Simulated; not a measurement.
# Cu2N6O8, PBE: a self-consistent calculation at fixed positions

Program: an electronic-structure code (development build), plane waves with its own PAW datasets. The cell is a known structure type with other elements put in, then strained and with its atoms displaced. It was generated, and needn't be a real material.

## Input

Lengths are in Å, energies in eV and positions fractional. Keys for the starting density, mixing and convergence are left out.

```yaml
crystal:
  lattice:
    - [0.003883, -0.004336, 6.019769]
    - [3.877878, -4.817589, 3.015838]
    - [3.86877, 4.813379, -3.010848]
  atoms:
    - { symbol: Cu, position: [0.200377, 0.602533, 0.903337] }
    - { symbol: Cu, position: [0.901924, 0.403021, 0.100966] }
    - { symbol: "N", position: [0.347899, 0.737569, 0.762392] }
    - { symbol: "N", position: [0.327363, 0.256564, 0.233781] }
    - { symbol: O, position: [0.439373, 0.795808, 0.710609] }
    - { symbol: O, position: [0.534344, 0.200049, 0.300193] }
    - { symbol: "N", position: [0.02211, 0.783743, 0.15018] }
    - { symbol: "N", position: [0.651636, 0.213486, 0.846401] }
    - { symbol: "N", position: [0.020141, 0.349066, 0.714472] }
    - { symbol: "N", position: [0.659796, 0.655756, 0.288248] }
    - { symbol: O, position: [0.932358, 0.939667, 0.251541] }
    - { symbol: O, position: [0.614852, 0.066533, 0.74717] }
    - { symbol: O, position: [0.921657, 0.246218, 0.553115] }
    - { symbol: O, position: [0.60888, 0.753375, 0.439081] }
    - { symbol: O, position: [0.801559, 0.137219, 0.363946] }
    - { symbol: O, position: [0.550713, 0.867537, 0.621865] }
kpoints:
  mp_grid: { grid: [4, 3, 3], shift: [0.0, 0.5, 0.5] }
magnetization:
  spin_polarized: false
scf:
  occupations: { method: fermi_dirac }
  lower_state_search: "off"
hamiltonian:
  pseudopotentials: { kind: paw }
  xc: pbe
basis:
  ecutwfc: 420
```

## Result

- Free energy: -20030.5742 eV per cell, -1251.9109 eV per atom (its zero depends on the PAW datasets)
- Energy extrapolated to zero smearing: -20030.4249 eV per cell
- Valence electrons: 116
- k-points at the start of the run: 19
- Spin: not polarised

Electrons near each atom are the smooth valence density's integral over a sphere (radii in Å: Cu 1.40, N 1.02, O 0.95). The spheres may overlap, only waves up to 11 Å⁻¹ are summed, and the values aren't ionic charges.

| Atom | Electrons |
|---|---|
| Cu 1 | 18.21 |
| Cu 2 | 18.16 |
| N 3 | 6.24 |
| N 4 | 6.10 |
| O 5 | 6.75 |
| O 6 | 6.71 |
| N 7 | 5.92 |
| N 8 | 6.15 |
| N 9 | 5.72 |
| N 10 | 5.92 |
| O 11 | 6.60 |
| O 12 | 6.65 |
| O 13 | 6.58 |
| O 14 | 6.65 |
| O 15 | 6.38 |
| O 16 | 6.24 |

Long-wave Fourier components of the smooth valence density, as its integral over the cell times exp(-iG·r), in electrons:

| h k l | d, Å | Re | Im |
|---|---|---|---|
| 0 1 0 | 6.038 | -11.6 | 0.31 |
| 0 0 1 | 6.032 | 11.8 | -0.79 |
| 1 1 -1 | 5.107 | 6.54 | 9.99 |
| 1 0 0 | 5.101 | 6.72 | 9.44 |
| 0 1 -1 | 4.813 | -12.3 | 0.74 |
| 1 1 0 | 4.756 | 0.22 | -0.43 |
| 1 0 -1 | 4.750 | 0.27 | 0.06 |
| 0 1 1 | 3.873 | -37.7 | 0.71 |
| 1 2 -1 | 3.386 | -34.7 | 25.7 |
| 1 1 -2 | 3.382 | 34.4 | -25.3 |
| 1 -1 0 | 3.380 | -36.8 | 24.4 |
| 1 0 1 | 3.380 | 36.1 | -26.3 |
| 1 2 0 | 3.089 | 1.91 | 13.7 |
| 1 1 1 | 3.086 | 0.48 | 14.8 |

This state isn't known to be the ground state.
